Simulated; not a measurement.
# NbH2, PBEsol with spin-orbit coupling: a self-consistent calculation at fixed positions

Program: an electronic-structure code (development build), plane waves with its own PAW datasets. The cell is strained, with displaced atoms. It was generated, and needn't be a real material.

## Input

Lengths are in Å, energies in eV and positions fractional. Keys for the starting density, mixing and convergence are left out.

```yaml
crystal:
  lattice:
    - [-0.001374, 2.319093, 2.328184]
    - [2.310234, 0.026164, 2.300647]
    - [2.366437, 2.347759, -0.03004]
  atoms:
    - { symbol: Nb, position: [0.973883, 0.049663, 0.970172], spin: 1, spin_axis: [0.70987, 0.70427, -0.00901] }
    - { symbol: H, position: [0.269958, 0.217511, 0.261772] }
    - { symbol: H, position: [0.743648, 0.784841, 0.774094] }
kpoints:
  mp_grid: { grid: [7, 7, 7], shift: [0.0, 0.5, 0.0] }
magnetization:
  noncollinear: true
  spin_orbit: true
scf:
  occupations: { method: cold, width: 0.0895 }
hamiltonian:
  pseudopotentials: { kind: paw_fr }
  xc: pbesol
basis:
  ecutwfc: 420
```

## Result

- Free energy: -4528.3999 eV per cell, -1509.4666 eV per atom (its zero depends on the PAW datasets)
- Energy extrapolated to zero smearing: -4528.3999 eV per cell
- Valence electrons: 15
- k-points at the start of the run: 343
- Spin: spinor wavefunctions, with every site's spin moment under 0.01 μB

Electrons near each atom are the smooth valence density's integral over a sphere (radii in Å: Nb 1.40, H 0.66). The spheres may overlap, only waves up to 11 Å⁻¹ are summed, and the values aren't ionic charges.

| Atom | Electrons |
|---|---|
| Nb 1 | 11.41 |
| H 2 | 0.72 |
| H 3 | 0.73 |

Long-wave Fourier components of the smooth valence density, as its integral over the cell times exp(-iG·r), in electrons:

| h k l | d, Å | Re | Im |
|---|---|---|---|
| 0 0 1 | 2.734 | 5.98 | 1.13 |
| 1 0 0 | 2.689 | 5.71 | 0.98 |
| 1 1 1 | 2.688 | 5.67 | 0.28 |
| 0 1 0 | 2.648 | 5.73 | -1.78 |
| 0 1 1 | 2.338 | 3.81 | -0.48 |
| 1 1 0 | 2.329 | 3.74 | -0.66 |
| 1 0 1 | 2.320 | 3.48 | 1.84 |
| 1 0 -1 | 1.671 | 3.13 | -0.01 |
| 1 1 2 | 1.667 | 3.03 | 0.36 |
| 0 1 -1 | 1.644 | 2.73 | -1.07 |
| 2 1 1 | 1.643 | 2.94 | 0.33 |
| 1 2 1 | 1.630 | 2.81 | -0.73 |
| 1 -1 0 | 1.628 | 2.66 | 1.03 |
| 0 1 2 | 1.427 | 1.37 | 0.11 |

This state isn't known to be the ground state.
